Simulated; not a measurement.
# CNH5, a composed functional: a self-consistent calculation at fixed positions

Program: an electronic-structure code (development build), plane waves with its own PAW datasets. The system is an isolated atom, molecule or cluster in a periodic box.

## Input

Lengths are in Å, energies in eV and positions fractional. Keys for the starting density, mixing and convergence are left out.

```yaml
crystal:
  lattice:
    - [11.180779, 0.0, 0.0]
    - [0.0, 10.725468, 0.0]
    - [0.0, 0.0, 11.966293]
  atoms:
    - { symbol: C, position: [0.549002109, 0.501163294, 0.544007416] }
    - { symbol: "N", position: [0.4659513, 0.529241982, 0.441896826] }
    - { symbol: H, position: [0.589982314, 0.575725691, 0.564377924] }
    - { symbol: H, position: [0.593003273, 0.424274309, 0.527392493] }
    - { symbol: H, position: [0.486548249, 0.467754699, 0.619720113] }
    - { symbol: H, position: [0.406996727, 0.453881533, 0.453059376] }
    - { symbol: H, position: [0.516704874, 0.512254596, 0.380279887] }
kpoints:
  mp_grid: { grid: [1, 1, 1], shift: [0.0, 0.0, 0.0] }
magnetization:
  spin_polarized: true
scf:
  occupations: { method: gaussian, width: 0.0327 }
hamiltonian:
  pseudopotentials: { kind: paw }
  xc:
    exchange: { pbe: { weight: 1.0, kappa: 1.227, mu: 0.2041 } }
    correlation: pbesol
total_charge: 1
basis:
  ecutwfc: 420
```

## Result

- Free energy: -708.7731 eV per cell, -101.2533 eV per atom (its zero depends on the PAW datasets)
- Energy extrapolated to zero smearing: -708.7731 eV per cell
- Valence electrons: 13
- k-points at the start of the run: 1
- Spin: collinear
- Total spin moment of the cell: about 1.0 μB

Electrons near each atom are the smooth valence density's integral over a sphere (radii in Å: C 1.06, N 1.02, H 0.66). The spheres may overlap, only waves up to 11 Å⁻¹ are summed, and the values aren't ionic charges. The spin moments are the program's own, from other spheres that don't overlap.

| Atom | Electrons | Spin moment, μB |
|---|---|---|
| C 1 | 4.67 | 0.01 |
| N 2 | 5.14 | 0.20 |
| H 3 | 1.06 | 0.01 |
| H 4 | 0.99 | 0.04 |
| H 5 | 0.75 | 0.00 |
| H 6 | 0.87 | 0.00 |
| H 7 | 1.08 | 0.01 |

Long-wave Fourier components of the smooth valence density, as its integral over the cell times exp(-iG·r), in electrons:

| h k l | d, Å | Re | Im |
|---|---|---|---|
| 0 0 1 | 11.966 | -11.7 | -0.29 |
| 1 0 0 | 11.181 | -11.9 | 0.67 |
| 0 1 0 | 10.726 | -12.3 | 0.59 |
| 1 0 1 | 8.170 | 9.75 | -0.32 |
| 1 0 -1 | 8.170 | 11.6 | -0.99 |
| 0 1 1 | 7.987 | 11.3 | -0.21 |
| 0 1 -1 | 7.987 | 10.7 | -0.84 |
| 1 1 0 | 7.740 | 11.3 | -1.16 |
| 1 -1 0 | 7.740 | 11.2 | -0.01 |
| 1 1 1 | 6.499 | -9.59 | 0.66 |
| 1 1 -1 | 6.499 | -10.7 | 1.52 |
| 1 -1 1 | 6.499 | -8.87 | -0.22 |
| 1 -1 -1 | 6.499 | -11.2 | 0.32 |
| 0 0 2 | 5.983 | 8.26 | 0.52 |

This state isn't known to be the ground state.
